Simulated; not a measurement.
# Cl4Ti2, PBEsol +U: a self-consistent calculation at fixed positions

Program: an electronic-structure code (development build), plane waves with its own PAW datasets. The cell is a known structure type with other elements put in, at an estimated volume. It was generated, and needn't be a real material.

## Input

Lengths are in Å, energies in eV and positions fractional. Keys for the starting density, mixing and convergence are left out.

```yaml
crystal:
  lattice:
    - [7.328246, 0.0, 0.0]
    - [-1.832061, 3.173225, 0.0]
    - [0.0, 0.0, 5.96464]
  atoms:
    - { symbol: Cl, position: [0.16665, 0.6667, 0.23] }
    - { symbol: Cl, position: [0.66665, 0.6667, 0.23] }
    - { symbol: Cl, position: [0.33335, 0.3333, 0.77] }
    - { symbol: Cl, position: [0.83335, 0.3333, 0.77] }
    - { symbol: Ti, position: [0.0, 0.0, 0.0], spin: 1.0 }
    - { symbol: Ti, position: [0.5, 0.0, 0.0], spin: -1.0 }
kpoints:
  mp_grid: { grid: [3, 6, 3], shift: [0.0, 0.0, 0.0] }
magnetization:
  spin_polarized: true
scf:
  occupations: { method: fermi_dirac }
hamiltonian:
  pseudopotentials: { kind: paw }
  xc: pbesol
  hubbard:
    projectors: all-electron-ortho-atomic
    sites:
      - { species: Ti, l: d, u_eff: 5.4 }
      - { species: Cl, l: p, u_eff: 0.0 }
    v: [{ species: [Ti, Cl], l: [d, p], v: 1.43, r_cut: 3.025 }]
basis:
  ecutwfc: 420
```

## Result

- Free energy: -9196.5245 eV per cell, -1532.7541 eV per atom (its zero depends on the PAW datasets)
- Energy extrapolated to zero smearing: -9196.5245 eV per cell
- Valence electrons: 52
- k-points at the start of the run: 28
- Spin: collinear
- Total spin moment of the cell: about 0.0 μB

Electrons near each atom are the smooth valence density's integral over a sphere (radii in Å: Cl 1.28, Ti 1.40). The spheres may overlap, only waves up to 11 Å⁻¹ are summed, and the values aren't ionic charges. The spin moments are the program's own, from other spheres that don't overlap.

| Atom | Electrons | Spin moment, μB |
|---|---|---|
| Cl 1 | 6.29 | 0.00 |
| Cl 2 | 6.29 | 0.00 |
| Cl 3 | 6.29 | 0.00 |
| Cl 4 | 6.29 | 0.00 |
| Ti 5 | 10.84 | 1.53 |
| Ti 6 | 10.84 | -1.53 |

Long-wave Fourier components of the smooth valence density, as its integral over the cell times exp(-iG·r), in electrons:

| h k l | d, Å | Re | Im |
|---|---|---|---|
| 0 0 1 | 5.965 | 23.4 | 0.00 |
| 0 1 0 | 3.173 | 7.57 | 0.00 |
| 2 0 0 | 3.173 | 7.55 | 0.00 |
| 2 -1 0 | 3.173 | 7.56 | 0.00 |
| 0 0 2 | 2.982 | 1.42 | 0.00 |
| 0 1 1 | 2.801 | 23.9 | 0.00 |
| 0 1 -1 | 2.801 | 2.21 | 0.00 |
| 2 0 1 | 2.801 | 2.21 | 0.00 |
| 2 0 -1 | 2.801 | 23.8 | 0.00 |
| 2 -1 1 | 2.801 | 23.9 | 0.00 |
| 2 -1 -1 | 2.801 | 2.21 | 0.00 |
| 0 1 2 | 2.173 | 16.3 | 0.00 |
| 0 1 -2 | 2.173 | 12.9 | 0.00 |
| 2 0 2 | 2.173 | 12.8 | 0.00 |

This state isn't known to be the ground state.
